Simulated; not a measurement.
# Te2NiFe2O10, PBEsol: a self-consistent calculation at fixed positions

Program: an electronic-structure code (development build), plane waves with its own PAW datasets. The cell is a known structure type with other elements put in, at an estimated volume. It was generated, and needn't be a real material.

## Input

Lengths are in Å, energies in eV and positions fractional. Keys for the starting density, mixing and convergence are left out.

```yaml
crystal:
  lattice:
    - [4.82771629, 0.0, 0.0]
    - [1.98170815, 6.10304739, 0.0]
    - [2.3151008, -0.10410156, 6.18785339]
  atoms:
    - { symbol: Te, position: [0.28022, 0.9095, 0.22439] }
    - { symbol: Te, position: [0.71978, 0.0905, 0.77561] }
    - { symbol: Ni, position: [0.0, 0.5, 0.0] }
    - { symbol: Fe, position: [0.3566, 0.39027, 0.36931] }
    - { symbol: Fe, position: [0.6434, 0.60973, 0.63069] }
    - { symbol: O, position: [0.3976, 0.6785, 0.4266] }
    - { symbol: O, position: [0.6024, 0.3215, 0.5734] }
    - { symbol: O, position: [0.7021, 0.8269, 0.0383] }
    - { symbol: O, position: [0.2979, 0.1731, 0.9617] }
    - { symbol: O, position: [0.2849, 0.1152, 0.4111] }
    - { symbol: O, position: [0.7151, 0.8848, 0.5889] }
    - { symbol: O, position: [0.6536, 0.3494, 0.1404] }
    - { symbol: O, position: [0.3464, 0.6506, 0.8596] }
    - { symbol: O, position: [0.0397, 0.5282, 0.2934] }
    - { symbol: O, position: [0.9603, 0.4718, 0.7066] }
kpoints:
  mp_grid: { grid: [4, 3, 3], shift: [0.0, 0.0, 0.5] }
magnetization:
  spin_polarized: false
scf:
  occupations: { method: fermi_dirac }
  lower_state_search: "off"
hamiltonian:
  pseudopotentials: { kind: paw }
  xc: pbesol
basis:
  ecutwfc: 420
```

## Result

- Free energy: -34102.3279 eV per cell, -2273.4885 eV per atom (its zero depends on the PAW datasets)
- Energy extrapolated to zero smearing: -34102.1414 eV per cell
- Valence electrons: 142
- k-points at the start of the run: 19
- Spin: not polarised

Electrons near each atom are the smooth valence density's integral over a sphere (radii in Å: Te 1.40, Ni 1.38, Fe 1.40, O 0.95). The spheres may overlap, only waves up to 11 Å⁻¹ are summed, and the values aren't ionic charges.

| Atom | Electrons |
|---|---|
| Te 1 | 14.50 |
| Te 2 | 14.50 |
| Ni 3 | 17.53 |
| Fe 4 | 17.37 |
| Fe 5 | 17.37 |
| O 6 | 5.66 |
| O 7 | 5.66 |
| O 8 | 5.67 |
| O 9 | 5.67 |
| O 10 | 5.68 |
| O 11 | 5.68 |
| O 12 | 5.59 |
| O 13 | 5.59 |
| O 14 | 5.57 |
| O 15 | 5.57 |

Long-wave Fourier components of the smooth valence density, as its integral over the cell times exp(-iG·r), in electrons:

| h k l | d, Å | Re | Im |
|---|---|---|---|
| 0 0 1 | 6.188 | -3.37 | 0.00 |
| 0 1 0 | 6.102 | -24.8 | 0.00 |
| 0 1 -1 | 4.382 | 4.48 | 0.00 |
| 1 0 0 | 4.319 | -14.9 | 0.00 |
| 0 1 1 | 4.309 | 0.83 | 0.00 |
| 1 0 1 | 4.291 | -13.7 | 0.00 |
| 1 1 0 | 4.152 | -15.6 | 0.00 |
| 1 1 1 | 4.097 | -18.1 | 0.00 |
| 1 -1 1 | 3.120 | -41.0 | 0.00 |
| 1 -1 0 | 3.117 | -7.15 | 0.00 |
| 0 0 2 | 3.094 | 1.99 | 0.00 |
| 1 0 -1 | 3.084 | 55.4 | 0.00 |
| 1 0 2 | 3.054 | 40.1 | 0.00 |
| 0 2 0 | 3.051 | 21.6 | 0.00 |

This state isn't known to be the ground state.
